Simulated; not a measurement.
# Ge4O20Li4Ta4, r2SCAN: a self-consistent calculation at fixed positions

Program: an electronic-structure code (development build), plane waves with its own PAW datasets. The cell is a slab in vacuum. It was generated, and needn't be a real material.

## Input

Lengths are in Å, energies in eV and positions fractional. Keys for the starting density, mixing and convergence are left out.

```yaml
crystal:
  lattice:
    - [5.546692, 0.0, 0.0]
    - [2.56959, -6.966133, 0.0]
    - [0.0, 0.0, 26.16632128]
  atoms:
    - { symbol: Ge, position: [0.310761, 0.787093, 0.32484505] }
    - { symbol: Ge, position: [0.162885, 0.050143, 0.52654847] }
    - { symbol: Ge, position: [0.468252, 0.499501, 0.47574108] }
    - { symbol: Ge, position: [0.242372, 0.778867, 0.67515495] }
    - { symbol: O, position: [0.699439, 0.671, 0.3361549] }
    - { symbol: O, position: [0.435956, 0.013686, 0.54234504] }
    - { symbol: O, position: [0.105364, 0.08528, 0.45981818] }
    - { symbol: O, position: [0.941137, 0.368116, 0.6516523] }
    - { symbol: O, position: [0.144819, 0.5769, 0.46075886] }
    - { symbol: O, position: [0.952764, 0.862523, 0.65922797] }
    - { symbol: O, position: [0.665348, 0.179433, 0.34523769] }
    - { symbol: O, position: [0.447057, 0.517797, 0.54331967] }
    - { symbol: O, position: [0.153669, 0.011356, 0.3582102] }
    - { symbol: O, position: [0.969432, 0.310831, 0.54999881] }
    - { symbol: O, position: [0.17262, 0.635373, 0.35784955] }
    - { symbol: O, position: [0.996499, 0.919969, 0.54251483] }
    - { symbol: O, position: [0.618687, 0.248511, 0.44984022] }
    - { symbol: O, position: [0.41583, 0.544967, 0.64576849] }
    - { symbol: O, position: [0.58891, 0.671701, 0.44905168] }
    - { symbol: O, position: [0.410093, 0.921954, 0.64294918] }
    - { symbol: O, position: [0.97101, 0.380663, 0.38846805] }
    - { symbol: O, position: [0.77922, 0.655547, 0.58663968] }
    - { symbol: O, position: [0.835448, 0.923467, 0.41629849] }
    - { symbol: O, position: [0.626022, 0.220254, 0.61058176] }
    - { symbol: Li, position: [0.239139, 0.325452, 0.34322729] }
    - { symbol: Li, position: [0.010534, 0.621967, 0.54260381] }
    - { symbol: Li, position: [0.533809, 0.980868, 0.46225783] }
    - { symbol: Li, position: [0.317812, 0.299157, 0.65698529] }
    - { symbol: Ta, position: [0.910349, 0.134506, 0.40437058] }
    - { symbol: Ta, position: [0.691609, 0.437321, 0.59857914] }
    - { symbol: Ta, position: [0.908981, 0.651219, 0.39825244] }
    - { symbol: Ta, position: [0.687545, 0.91713, 0.60009645] }
kpoints:
  mp_grid: { grid: [4, 3, 1], shift: [0.0, 0.0, 0.0] }
magnetization:
  spin_polarized: false
scf:
  occupations: { method: fermi_dirac }
  lower_state_search: "off"
hamiltonian:
  pseudopotentials: { kind: paw }
  xc: r2scan
efield:
  axis: 3
  dipole_correction: true
basis:
  ecutwfc: 500
```

## Result

- Free energy: -69190.4784 eV per cell, -2162.2025 eV per atom (its zero depends on the PAW datasets)
- Energy extrapolated to zero smearing: -69190.1844 eV per cell
- Valence electrons: 240
- k-points at the start of the run: 7
- Spin: not polarised

Electrons near each atom are the smooth valence density's integral over a sphere (radii in Å: Ge 1.40, O 0.95, Li 1.40, Ta 1.40). The spheres may overlap, only waves up to 11 Å⁻¹ are summed, and the values aren't ionic charges.

| Atom | Electrons |
|---|---|
| Ge 1 | 13.46 |
| Ge 2 | 16.11 |
| Ge 3 | 14.57 |
| Ge 4 | 14.57 |
| O 5 | 5.64 |
| O 6 | 6.09 |
| O 7 | 5.97 |
| O 8 | 5.63 |
| O 9 | 5.82 |
| O 10 | 5.94 |
| O 11 | 5.51 |
| O 12 | 5.85 |
| O 13 | 5.88 |
| O 14 | 5.72 |
| O 15 | 5.93 |
| O 16 | 5.89 |
| O 17 | 5.76 |
| O 18 | 5.80 |
| O 19 | 5.75 |
| O 20 | 5.79 |
| O 21 | 5.85 |
| O 22 | 5.99 |
| O 23 | 5.96 |
| O 24 | 5.86 |
| Li 25 | 3.01 |
| Li 26 | 3.68 |
| Li 27 | 3.02 |
| Li 28 | 2.97 |
| Ta 29 | 12.97 |
| Ta 30 | 12.71 |
| Ta 31 | 12.09 |
| Ta 32 | 11.59 |

Long-wave Fourier components of the smooth valence density, as its integral over the cell times exp(-iG·r), in electrons:

| h k l | d, Å | Re | Im |
|---|---|---|---|
| 0 0 1 | 26.166 | -184 | 0.29 |
| 0 0 2 | 13.083 | 61.6 | -0.71 |
| 0 0 3 | 8.722 | 37.0 | 0.90 |
| 0 1 0 | 6.966 | 3.31 | 22.6 |
| 0 1 1 | 6.732 | -1.37 | -7.60 |
| 0 1 -1 | 6.732 | -1.98 | -9.23 |
| 0 0 4 | 6.542 | -56.1 | -0.41 |
| 0 1 2 | 6.149 | -1.61 | -20.2 |
| 0 1 -2 | 6.149 | -0.57 | -15.6 |
| 0 1 3 | 5.443 | 2.02 | 31.8 |
| 0 1 -3 | 5.443 | 0.57 | 21.9 |
| 0 0 5 | 5.233 | 16.1 | -0.51 |
| 1 0 0 | 5.204 | 6.66 | -0.51 |
| 1 0 1 | 5.104 | -6.57 | -16.3 |

This state isn't known to be the ground state.
